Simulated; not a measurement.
# B2Cr6, a composed functional: a self-consistent calculation at fixed positions

Program: an electronic-structure code (development build), plane waves with its own PAW datasets. The cell is a known structure type with other elements put in, at an estimated volume. It was generated, and needn't be a real material.

## Input

Lengths are in Å, energies in eV and positions fractional. Keys for the starting density, mixing and convergence are left out.

```yaml
crystal:
  lattice:
    - [4.48404, 0.0, 0.0]
    - [0.0, 4.48404, 0.0]
    - [0.0, 0.0, 4.48404]
  atoms:
    - { symbol: B, position: [0.0, 0.0, 0.0] }
    - { symbol: B, position: [0.5, 0.5, 0.5] }
    - { symbol: Cr, position: [0.25, 0.0, 0.5] }
    - { symbol: Cr, position: [0.5, 0.75, 0.0] }
    - { symbol: Cr, position: [0.75, 0.0, 0.5] }
    - { symbol: Cr, position: [0.5, 0.25, 0.0] }
    - { symbol: Cr, position: [0.0, 0.5, 0.75] }
    - { symbol: Cr, position: [0.0, 0.5, 0.25] }
kpoints:
  mp_grid: { grid: [2, 2, 2], shift: [0, 0, 0] }
magnetization:
  spin_polarized: false
scf:
  occupations: { method: fermi_dirac }
hamiltonian:
  pseudopotentials: { kind: paw }
  xc:
    exchange: pbe
    correlation: pbe
    exx: { coeff: 0.438, omega: 0.192 }
basis:
  ecutwfc: 420
```

## Result

The hybrid ran on the mesh above. Its free energy and density were then corrected to a 4×4×4 mesh, by adding the change that a PBE run showed between the two meshes.

- Free energy: -20556.1990 eV per cell, -2569.5249 eV per atom (its zero depends on the PAW datasets)
- Valence electrons: 90
- k-points at the start of the run: 4
- Spin: not polarised

Electrons near each atom are the smooth valence density's integral over a sphere (radii in Å: B 1.15, Cr 1.40). The spheres may overlap, only waves up to 11 Å⁻¹ are summed, and the values aren't ionic charges.

| Atom | Electrons |
|---|---|
| B 1 | 2.61 |
| B 2 | 2.61 |
| Cr 3 | 13.85 |
| Cr 4 | 13.85 |
| Cr 5 | 13.85 |
| Cr 6 | 13.85 |
| Cr 7 | 13.85 |
| Cr 8 | 13.85 |

Long-wave Fourier components of the smooth valence density, as its integral over the cell times exp(-iG·r), in electrons:

| h k l | d, Å | Re | Im |
|---|---|---|---|
| 0 1 1 | 3.171 | -16.6 | 0.00 |
| 0 1 -1 | 3.171 | -16.6 | 0.00 |
| 1 0 1 | 3.171 | -16.6 | 0.00 |
| 1 0 -1 | 3.171 | -16.6 | 0.00 |
| 1 1 0 | 3.171 | -16.6 | 0.00 |
| 1 -1 0 | 3.171 | -16.6 | 0.00 |
| 0 0 2 | 2.242 | 16.3 | 0.00 |
| 0 2 0 | 2.242 | 16.3 | 0.00 |
| 2 0 0 | 2.242 | 16.3 | 0.00 |
| 0 1 2 | 2.005 | 25.9 | 0.00 |
| 0 1 -2 | 2.005 | 25.9 | 0.00 |
| 0 2 1 | 2.005 | -25.9 | 0.00 |
| 0 2 -1 | 2.005 | -25.9 | 0.00 |
| 1 0 2 | 2.005 | -25.9 | 0.00 |

This state isn't known to be the ground state.
